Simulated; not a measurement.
# Pb4O2F2Cl2Al, PBE: a self-consistent calculation at fixed positions

Program: an electronic-structure code (development build), plane waves with its own PAW datasets. The cell is a crystal's, with a point defect. It was generated, and needn't be a real material.

## Input

Lengths are in Å, energies in eV and positions fractional. Keys for the starting density, mixing and convergence are left out.

```yaml
crystal:
  lattice:
    - [-5.792666, -0.126117, 0.070264]
    - [-0.126117, -5.741769, 0.007096]
    - [-0.013961, 2.863106, 6.509255]
  atoms:
    - { symbol: Pb, position: [0.780599, 0.905835, 0.294911] }
    - { symbol: Pb, position: [0.232921, 0.400498, 0.289401] }
    - { symbol: Pb, position: [0.772676, 0.601491, 0.702837] }
    - { symbol: Pb, position: [0.212181, 0.093651, 0.707331] }
    - { symbol: O, position: [0.009872, 0.238633, 0.497364] }
    - { symbol: O, position: [0.002277, 0.760482, 0.504582] }
    - { symbol: F, position: [0.5127, 0.25559, 0.49867] }
    - { symbol: F, position: [0.511764, 0.752981, 0.494824] }
    - { symbol: Cl, position: [0.761102, 0.263029, 0.00961] }
    - { symbol: Cl, position: [0.223473, 0.7558, 0.994226] }
    - { symbol: Al, position: [0.515891, 0.454553, 0.931829] }
kpoints:
  mp_grid: { grid: [3, 4, 3], shift: [0.5, 0.0, 0.5] }
magnetization:
  spin_polarized: false
scf:
  occupations: { method: fermi_dirac }
  lower_state_search: "off"
hamiltonian:
  pseudopotentials: { kind: paw }
  xc: pbe
basis:
  ecutwfc: 420
```

## Result

- Free energy: -53074.0880 eV per cell, -4824.9171 eV per atom (its zero depends on the PAW datasets)
- Energy extrapolated to zero smearing: -53074.0368 eV per cell
- Valence electrons: 99
- k-points at the start of the run: 19
- Spin: not polarised

Electrons near each atom are the smooth valence density's integral over a sphere (radii in Å: Pb 1.40, O 0.95, F 0.96, Cl 1.28, Al 1.40). The spheres may overlap, only waves up to 11 Å⁻¹ are summed, and the values aren't ionic charges.

| Atom | Electrons |
|---|---|
| Pb 1 | 11.89 |
| Pb 2 | 11.86 |
| Pb 3 | 11.97 |
| Pb 4 | 11.97 |
| O 5 | 5.59 |
| O 6 | 5.59 |
| F 7 | 6.67 |
| F 8 | 6.67 |
| Cl 9 | 6.37 |
| Cl 10 | 6.25 |
| Al 11 | 2.76 |

Long-wave Fourier components of the smooth valence density, as its integral over the cell times exp(-iG·r), in electrons:

| h k l | d, Å | Re | Im |
|---|---|---|---|
| 0 0 1 | 6.511 | -23.6 | 0.48 |
| 1 0 0 | 5.787 | 5.23 | 0.86 |
| 0 1 0 | 5.254 | -0.75 | -0.30 |
| 0 1 -1 | 5.247 | -1.49 | -0.38 |
| 1 0 1 | 4.378 | 0.10 | -0.52 |
| 1 0 -1 | 4.275 | -0.12 | -1.54 |
| 1 1 0 | 3.990 | -8.83 | 0.28 |
| 1 1 -1 | 3.947 | -14.4 | -0.28 |
| 1 -1 1 | 3.830 | 13.3 | -0.44 |
| 1 -1 0 | 3.797 | 15.2 | -1.37 |
| 0 1 1 | 3.465 | -2.55 | -0.65 |
| 0 1 -2 | 3.459 | -0.27 | -0.04 |
| 0 0 2 | 3.256 | 1.38 | 0.26 |
| 1 1 1 | 3.034 | 34.8 | 0.52 |

This state isn't known to be the ground state.
